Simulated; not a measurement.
# La2Pd2Au2, a composed functional: a self-consistent calculation at fixed positions

Program: an electronic-structure code (development build), plane waves with its own PAW datasets. The cell is a known structure type with other elements put in, at an estimated volume. It was generated, and needn't be a real material.

## Input

Lengths are in Å, energies in eV and positions fractional. Keys for the starting density, mixing and convergence are left out.

```yaml
crystal:
  lattice:
    - [2.150884, 3.725437, 0.0]
    - [-2.150884, 3.725437, 0.0]
    - [0.0, 0.0, 7.827253]
  atoms:
    - { symbol: La, position: [0.0, 0.0, 0.5] }
    - { symbol: La, position: [0.0, 0.0, 0.0] }
    - { symbol: Pd, position: [0.6667, 0.6666, 0.75] }
    - { symbol: Pd, position: [0.3334, 0.3333, 0.25] }
    - { symbol: Au, position: [0.3333, 0.3334, 0.75] }
    - { symbol: Au, position: [0.6666, 0.6667, 0.25] }
kpoints:
  mp_grid: { grid: [5, 5, 3], shift: [0.0, 0.0, 0.5] }
magnetization:
  spin_polarized: false
scf:
  occupations: { method: fermi_dirac, width: 0.1488 }
  lower_state_search: "off"
hamiltonian:
  pseudopotentials: { kind: paw }
  xc: { exchange: r2scan, correlation: pbesol }
basis:
  ecutwfc: 500
```

## Result

- Free energy: -52896.3493 eV per cell, -8816.0582 eV per atom (its zero depends on the PAW datasets)
- Energy extrapolated to zero smearing: -52896.1974 eV per cell
- Valence electrons: 96
- k-points at the start of the run: 18
- Spin: not polarised

Electrons near each atom are the smooth valence density's integral over a sphere (radii in Å: La 1.40, Pd 1.40, Au 1.40). The spheres may overlap, only waves up to 11 Å⁻¹ are summed, and the values aren't ionic charges.

| Atom | Electrons |
|---|---|
| La 1 | 8.24 |
| La 2 | 8.24 |
| Pd 3 | 17.71 |
| Pd 4 | 17.71 |
| Au 5 | 18.26 |
| Au 6 | 18.26 |

Long-wave Fourier components of the smooth valence density, as its integral over the cell times exp(-iG·r), in electrons:

| h k l | d, Å | Re | Im |
|---|---|---|---|
| 0 0 2 | 3.914 | -44.6 | 0.00 |
| 0 1 0 | 3.725 | -16.4 | 0.00 |
| 1 0 0 | 3.725 | -16.4 | 0.00 |
| 1 1 0 | 3.725 | -16.4 | 0.00 |
| 0 1 1 | 3.364 | 0.27 | -0.01 |
| 0 1 -1 | 3.364 | -0.27 | 0.01 |
| 1 0 1 | 3.364 | 0.27 | 0.01 |
| 1 0 -1 | 3.364 | -0.27 | -0.01 |
| 1 1 1 | 3.364 | -0.27 | 0.00 |
| 1 1 -1 | 3.364 | 0.27 | 0.00 |
| 0 1 2 | 2.698 | 27.8 | 0.00 |
| 0 1 -2 | 2.698 | 27.8 | 0.00 |
| 1 0 2 | 2.698 | 27.8 | 0.00 |
| 1 0 -2 | 2.698 | 27.8 | 0.00 |

This state isn't known to be the ground state.
